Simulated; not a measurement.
# Ge4Sc2, r2SCAN: a self-consistent calculation at fixed positions

Program: an electronic-structure code (development build), plane waves with its own PAW datasets. The cell is a known structure type with other elements put in, then strained and with its atoms displaced. It was generated, and needn't be a real material.

## Input

Lengths are in Å, energies in eV and positions fractional. Keys for the starting density, mixing and convergence are left out.

```yaml
crystal:
  lattice:
    - [0.015749, 3.933503, -0.001384]
    - [3.981497, 0.015749, -0.073539]
    - [2.122413, 1.976955, -6.593567]
  atoms:
    - { symbol: Ge, position: [0.365741, 0.389718, 0.17363] }
    - { symbol: Ge, position: [0.188517, 0.678895, 0.67011] }
    - { symbol: Ge, position: [0.325002, 0.878146, 0.354385] }
    - { symbol: Ge, position: [0.581873, 0.621437, 0.809817] }
    - { symbol: Sc, position: [0.029274, 0.047055, 0.013717] }
    - { symbol: Sc, position: [0.711509, 0.275852, 0.516587] }
kpoints:
  mp_grid: { grid: [5, 5, 3], shift: [0.0, 0.0, 0.0] }
magnetization:
  spin_polarized: false
scf:
  occupations: { method: tetrahedron }
  lower_state_search: "off"
hamiltonian:
  pseudopotentials: { kind: paw }
  xc: r2scan
basis:
  ecutwfc: 500
```

## Result

- Free energy: -21490.6918 eV per cell, -3581.7820 eV per atom (its zero depends on the PAW datasets)
- Valence electrons: 78
- k-points at the start of the run: 38
- Spin: not polarised

Electrons near each atom are the smooth valence density's integral over a sphere (radii in Å: Ge 1.40, Sc 1.40). The spheres may overlap, only waves up to 11 Å⁻¹ are summed, and the values aren't ionic charges.

| Atom | Electrons |
|---|---|
| Ge 1 | 13.65 |
| Ge 2 | 14.03 |
| Ge 3 | 13.91 |
| Ge 4 | 13.76 |
| Sc 5 | 9.57 |
| Sc 6 | 9.60 |

Long-wave Fourier components of the smooth valence density, as its integral over the cell times exp(-iG·r), in electrons:

| h k l | d, Å | Re | Im |
|---|---|---|---|
| 0 0 1 | 6.553 | -3.34 | 1.78 |
| 0 1 1 | 3.848 | -16.3 | -15.7 |
| 0 1 0 | 3.769 | -7.16 | 8.32 |
| 1 0 1 | 3.768 | -8.56 | 4.59 |
| 1 0 0 | 3.767 | -12.1 | -16.7 |
| 0 0 2 | 3.276 | -8.16 | -2.74 |
| 0 1 2 | 2.998 | 4.38 | -4.84 |
| 1 0 2 | 2.924 | 6.12 | 3.83 |
| 1 0 -1 | 2.922 | 12.9 | -2.98 |
| 0 1 -1 | 2.889 | 12.0 | 5.15 |
| 1 1 1 | 2.809 | -1.09 | 5.68 |
| 1 -1 0 | 2.786 | 0.60 | -0.47 |
| 1 1 2 | 2.607 | 30.8 | -5.36 |
| 1 -1 -1 | 2.588 | 30.4 | 7.63 |

This state isn't known to be the ground state.
